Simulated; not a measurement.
# CuS2, a composed functional: a self-consistent calculation at fixed positions

Program: an electronic-structure code (development build), plane waves with its own PAW datasets. The cell is a known structure type with other elements put in, at an estimated volume. It was generated, and needn't be a real material.

## Input

Lengths are in Å, energies in eV and positions fractional. Keys for the starting density, mixing and convergence are left out.

```yaml
crystal:
  lattice:
    - [3.13540406, 0.0, 0.0]
    - [-1.56770253, 2.71534367, 0.0]
    - [-1.56770253, 0.90511422, 6.04635687]
  atoms:
    - { symbol: Cu, position: [0.0, 0.0, 0.0] }
    - { symbol: S, position: [0.75, 0.25, 0.25] }
    - { symbol: S, position: [0.25, 0.75, 0.75] }
kpoints:
  mp_grid: { grid: [7, 7, 3], shift: [0.5, 0.5, 0.5] }
magnetization:
  spin_polarized: false
scf:
  occupations: { method: fermi_dirac }
  lower_state_search: "off"
hamiltonian:
  pseudopotentials: { kind: paw }
  xc: { exchange: { slater: 0.71, rpbe: 0.29 }, correlation: lyp }
basis:
  ecutwfc: 420
```

## Result

- Free energy: -8292.7302 eV per cell, -2764.2434 eV per atom (its zero depends on the PAW datasets)
- Energy extrapolated to zero smearing: -8292.6874 eV per cell
- Valence electrons: 31
- k-points at the start of the run: 44
- Spin: not polarised

Electrons near each atom are the smooth valence density's integral over a sphere (radii in Å: Cu 1.40, S 1.32). The spheres may overlap, only waves up to 11 Å⁻¹ are summed, and the values aren't ionic charges.

| Atom | Electrons |
|---|---|
| Cu 1 | 18.97 |
| S 2 | 5.12 |
| S 3 | 5.12 |

Long-wave Fourier components of the smooth valence density, as the integral over the cell of the density times exp(-iG·r), in electrons:

| h k l | d, Å | Re | Im |
|---|---|---|---|
| 0 0 1 | 6.046 | 17.6 | 0.00 |
| 0 0 2 | 3.023 | 9.45 | 0.00 |
| 0 1 0 | 2.685 | 13.7 | 0.00 |
| 1 0 0 | 2.685 | 13.7 | 0.00 |
| 1 -1 -1 | 2.685 | 13.7 | 0.00 |
| 0 1 1 | 2.601 | 9.66 | 0.00 |
| 1 0 -1 | 2.601 | 9.66 | 0.00 |
| 1 -1 0 | 2.601 | 9.67 | 0.00 |
| 0 1 -1 | 2.330 | 15.4 | 0.00 |
| 1 0 1 | 2.330 | 15.4 | 0.00 |
| 1 -1 -2 | 2.330 | 15.4 | 0.00 |
| 1 0 -2 | 2.174 | 12.0 | 0.00 |
| 0 1 2 | 2.174 | 12.0 | 0.00 |
| 1 -1 1 | 2.174 | 12.0 | 0.00 |

This state isn't known to be the ground state.
